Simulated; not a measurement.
# Mo2Al2B2, PBE: a self-consistent calculation at fixed positions

Program: an electronic-structure code (development build), plane waves with its own PAW datasets. The cell is disordered. It was generated, and needn't be a real material.

## Input

Lengths are in Å, energies in eV and positions fractional. Keys for the starting density, mixing and convergence are left out.

```yaml
crystal:
  lattice:
    - [4.074264, -0.114996, 0.239326]
    - [-0.036311, 4.084464, -0.284011]
    - [0.769849, 0.180738, 4.743108]
  atoms:
    - { symbol: Mo, position: [0.403687, 0.363955, 0.429525] }
    - { symbol: Mo, position: [0.332108, 0.839733, 0.072915] }
    - { symbol: Al, position: [0.813135, 0.480136, 0.755294] }
    - { symbol: Al, position: [0.774518, 0.882288, 0.431045] }
    - { symbol: B, position: [0.242196, 0.866776, 0.619775] }
    - { symbol: B, position: [0.871637, 0.044707, 0.952385] }
kpoints:
  mp_grid: { grid: [5, 5, 4], shift: [0.0, 0.0, 0.5] }
magnetization:
  spin_polarized: false
scf:
  occupations: { method: cold, width: 0.0234 }
  lower_state_search: "off"
hamiltonian:
  pseudopotentials: { kind: paw }
  xc: pbe
basis:
  ecutwfc: 420
```

## Result

- Free energy: -11295.4297 eV per cell, -1882.5716 eV per atom (its zero depends on the PAW datasets)
- Energy extrapolated to zero smearing: -11295.4297 eV per cell
- Valence electrons: 40
- k-points at the start of the run: 50
- Spin: not polarised

Electrons near each atom are the smooth valence density's integral over a sphere (radii in Å: Mo 1.40, Al 1.40, B 1.15). The spheres may overlap, only waves up to 11 Å⁻¹ are summed, and the values aren't ionic charges.

| Atom | Electrons |
|---|---|
| Mo 1 | 12.94 |
| Mo 2 | 12.89 |
| Al 3 | 2.66 |
| Al 4 | 2.81 |
| B 5 | 3.04 |
| B 6 | 2.83 |

Long-wave Fourier components of the smooth valence density, as the integral over the cell of the density times exp(-iG·r), in electrons:

| h k l | d, Å | Re | Im |
|---|---|---|---|
| 0 0 1 | 4.693 | -1.01 | -6.36 |
| 0 1 0 | 4.090 | 1.68 | 2.52 |
| 1 0 0 | 3.984 | -10.9 | -12.3 |
| 1 0 1 | 3.423 | -1.56 | 4.91 |
| 0 1 -1 | 3.121 | 8.89 | 9.34 |
| 0 1 1 | 3.047 | 8.75 | 10.4 |
| 1 -1 0 | 2.905 | -0.41 | -2.08 |
| 1 1 0 | 2.805 | 5.91 | 0.48 |
| 1 0 -1 | 2.758 | 6.94 | -4.85 |
| 1 -1 1 | 2.688 | -11.4 | 2.18 |
| 1 1 1 | 2.566 | 3.19 | -10.9 |
| 0 0 2 | 2.347 | 7.86 | -0.47 |
| 1 -1 -1 | 2.297 | -8.39 | 2.37 |
| 1 1 -1 | 2.276 | 1.54 | -7.62 |

This state isn't known to be the ground state.
